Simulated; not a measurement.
# PdLi2O2, PBE: a self-consistent calculation at fixed positions

Program: an electronic-structure code (development build), plane waves with its own PAW datasets. The cell is disordered. It was generated, and needn't be a real material.

## Input

Lengths are in Å, energies in eV and positions fractional. Keys for the starting density, mixing and convergence are left out.

```yaml
crystal:
  lattice:
    - [3.832501, 0.777261, 0.583877]
    - [0.397508, 4.010923, -0.17321]
    - [0.343326, -0.307058, 3.718221]
  atoms:
    - { symbol: Pd, position: [0.411213, 0.397445, 0.054214] }
    - { symbol: Li, position: [0.952794, 0.646931, 0.695006] }
    - { symbol: Li, position: [0.94076, 0.109426, 0.314707] }
    - { symbol: O, position: [0.419694, 0.903144, 0.680915] }
    - { symbol: O, position: [0.708938, 0.711197, 0.259446] }
kpoints:
  mp_grid: { grid: [5, 5, 5], shift: [0.5, 0.5, 0.5] }
magnetization:
  spin_polarized: false
scf:
  occupations: { method: fermi_dirac }
  lower_state_search: "off"
hamiltonian:
  pseudopotentials: { kind: paw }
  xc: pbe
basis:
  ecutwfc: 420
```

## Result

- Free energy: -8514.3293 eV per cell, -1702.8659 eV per atom (its zero depends on the PAW datasets)
- Energy extrapolated to zero smearing: -8514.3129 eV per cell
- Valence electrons: 36
- k-points at the start of the run: 63
- Spin: not polarised

Electrons near each atom are the smooth valence density's integral over a sphere (radii in Å: Pd 1.40, Li 1.40, O 0.95). The spheres may overlap, only waves up to 11 Å⁻¹ are summed, and the values aren't ionic charges.

| Atom | Electrons |
|---|---|
| Pd 1 | 17.23 |
| Li 2 | 3.22 |
| Li 3 | 2.89 |
| O 4 | 5.46 |
| O 5 | 5.53 |

Long-wave Fourier components of the smooth valence density, as the integral over the cell of the density times exp(-iG·r), in electrons:

| h k l | d, Å | Re | Im |
|---|---|---|---|
| 0 1 0 | 3.797 | -7.67 | -0.20 |
| 1 0 0 | 3.655 | -12.9 | -3.36 |
| 0 0 1 | 3.589 | 8.68 | -4.76 |
| 1 1 0 | 3.192 | -1.36 | 5.76 |
| 1 0 1 | 2.986 | -4.75 | -4.57 |
| 0 1 -1 | 2.897 | -7.29 | -12.6 |
| 1 1 1 | 2.475 | 7.04 | 7.97 |
| 0 1 1 | 2.392 | -11.0 | -2.34 |
| 1 1 -1 | 2.305 | 0.99 | 11.2 |
| 1 -1 0 | 2.292 | 9.19 | -0.55 |
| 1 0 -1 | 2.277 | -10.4 | -4.83 |
| 1 -1 1 | 2.238 | 11.3 | -11.2 |
| 1 2 0 | 1.961 | 5.13 | -14.6 |
| 2 1 0 | 1.901 | 3.05 | -5.59 |

This state isn't known to be the ground state.
